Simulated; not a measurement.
# H2O4In2, a composed functional: a self-consistent calculation at fixed positions

Program: an electronic-structure code (development build), plane waves with its own PAW datasets. The cell is strained, with displaced atoms. It was generated, and needn't be a real material.

## Input

Lengths are in Å, energies in eV and positions fractional. Keys for the starting density, mixing and convergence are left out.

```yaml
crystal:
  lattice:
    - [5.226464, 0.057803, -0.004632]
    - [0.050111, 4.427201, 0.012275]
    - [-0.00288, 0.008803, 3.224206]
  atoms:
    - { symbol: H, position: [0.499549, 0.206202, 0.040686] }
    - { symbol: H, position: [0.028008, 0.753272, 0.489798] }
    - { symbol: O, position: [0.599797, 0.013406, 0.023487] }
    - { symbol: O, position: [0.120904, 0.984318, 0.478939] }
    - { symbol: O, position: [0.35797, 0.475808, 0.996208] }
    - { symbol: O, position: [0.877063, 0.505668, 0.533027] }
    - { symbol: In, position: [0.006675, 0.28266, 0.021649] }
    - { symbol: In, position: [0.495717, 0.756001, 0.521456] }
kpoints:
  mp_grid: { grid: [4, 4, 6], shift: [0.5, 0.5, 0.0] }
magnetization:
  spin_polarized: false
scf:
  occupations: { method: fermi_dirac }
  lower_state_search: "off"
hamiltonian:
  pseudopotentials: { kind: paw }
  xc: { exchange: r2scan, correlation: pbesol }
basis:
  ecutwfc: 500
```

## Result

- Free energy: -13555.1313 eV per cell, -1694.3914 eV per atom (its zero depends on the PAW datasets)
- Energy extrapolated to zero smearing: -13555.1313 eV per cell
- Valence electrons: 52
- k-points at the start of the run: 48
- Spin: not polarised

Electrons near each atom are the smooth valence density's integral over a sphere (radii in Å: H 0.66, O 0.95, In 1.40). The spheres may overlap, only waves up to 11 Å⁻¹ are summed, and the values aren't ionic charges.

| Atom | Electrons |
|---|---|
| H 1 | 1.08 |
| H 2 | 0.81 |
| O 3 | 5.99 |
| O 4 | 5.88 |
| O 5 | 5.84 |
| O 6 | 5.87 |
| In 7 | 11.94 |
| In 8 | 11.73 |

Long-wave Fourier components of the smooth valence density, as the integral over the cell of the density times exp(-iG·r), in electrons:

| h k l | d, Å | Re | Im |
|---|---|---|---|
| 1 0 0 | 5.226 | 0.00 | -1.90 |
| 0 1 0 | 4.426 | -1.43 | -0.33 |
| 1 1 0 | 3.415 | -3.13 | -14.1 |
| 1 -1 0 | 3.341 | -2.86 | 13.8 |
| 0 0 1 | 3.224 | 0.10 | -0.41 |
| 1 0 -1 | 2.746 | 1.23 | 0.19 |
| 1 0 1 | 2.742 | 0.07 | -2.04 |
| 0 1 1 | 2.613 | -3.37 | -17.4 |
| 2 0 0 | 2.613 | 14.9 | -0.19 |
| 0 1 -1 | 2.599 | 0.34 | -13.5 |
| 1 1 1 | 2.348 | -2.07 | 10.3 |
| 1 1 -1 | 2.341 | -3.32 | 10.8 |
| 1 -1 -1 | 2.326 | -1.24 | 9.95 |
| 1 -1 1 | 2.314 | -0.64 | 9.52 |

This state isn't known to be the ground state.
